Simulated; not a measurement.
# Ti2Ge2Nd2, HSE06: a self-consistent calculation at fixed positions

Program: an electronic-structure code (development build), plane waves with its own PAW datasets. The cell matches entry 1526896 of the Crystallography Open Database, at 1.031 times its volume per atom.

## Input

Lengths are in Å, energies in eV and positions fractional. Keys for the starting density, mixing and convergence are left out.

```yaml
crystal:
  lattice:
    - [4.15227, 0.0, 0.0]
    - [0.0, 4.15227, 0.0]
    - [0.0, 0.0, 7.916592]
  atoms:
    - { symbol: Ti, position: [0.75, 0.25, 0.0] }
    - { symbol: Ti, position: [0.25, 0.75, 0.0] }
    - { symbol: Ge, position: [0.25, 0.25, 0.225] }
    - { symbol: Ge, position: [0.75, 0.75, 0.775] }
    - { symbol: Nd, position: [0.25, 0.25, 0.652] }
    - { symbol: Nd, position: [0.75, 0.75, 0.348] }
kpoints:
  mp_grid: { grid: [3, 3, 1], shift: [0, 0, 0] }
magnetization:
  spin_polarized: false
scf:
  occupations: { method: fermi_dirac }
hamiltonian:
  pseudopotentials: { kind: paw }
  xc: hse06
basis:
  ecutwfc: 420
```

## Result

The hybrid ran on the mesh above. Its free energy and density were then corrected to a 4×4×3 mesh, by adding the change that a PBE run showed between the two meshes.

- Free energy: -28253.9993 eV per cell, -4708.9999 eV per atom (its zero depends on the PAW datasets)
- Valence electrons: 80
- Spin: not polarised

Electrons near each atom are the smooth valence density's integral over a sphere (radii in Å: Ti 1.40, Ge 1.40, Nd 1.40). The spheres may overlap, only waves up to 11 Å⁻¹ are summed, and the values aren't ionic charges.

| Atom | Electrons |
|---|---|
| Ti 1 | 10.81 |
| Ti 2 | 10.81 |
| Ge 3 | 13.14 |
| Ge 4 | 13.14 |
| Nd 5 | 11.54 |
| Nd 6 | 11.54 |

Long-wave Fourier components of the smooth valence density, as its integral over the cell times exp(-iG·r), in electrons:

| h k l | d, Å | Re | Im |
|---|---|---|---|
| 0 0 1 | 7.917 | 12.0 | 0.00 |
| 0 1 0 | 4.152 | 0.04 | 0.00 |
| 0 0 2 | 3.958 | -9.70 | 0.00 |
| 0 1 1 | 3.677 | -8.03 | 0.00 |
| 0 1 -1 | 3.677 | 8.05 | 0.00 |
| 1 0 1 | 3.677 | -8.04 | 0.00 |
| 1 0 -1 | 3.677 | 8.04 | 0.00 |
| 1 1 0 | 2.936 | -17.9 | 0.00 |
| 1 -1 0 | 2.936 | 17.9 | 0.00 |
| 0 1 2 | 2.865 | -17.3 | 0.00 |
| 0 1 -2 | 2.865 | 17.3 | 0.00 |
| 1 0 2 | 2.865 | -17.3 | 0.00 |
| 1 0 -2 | 2.865 | 17.3 | 0.00 |
| 1 1 1 | 2.753 | 17.2 | 0.00 |

A later search on this cell and these settings reached a state 112 meV per atom lower, so the state above isn't the ground state.
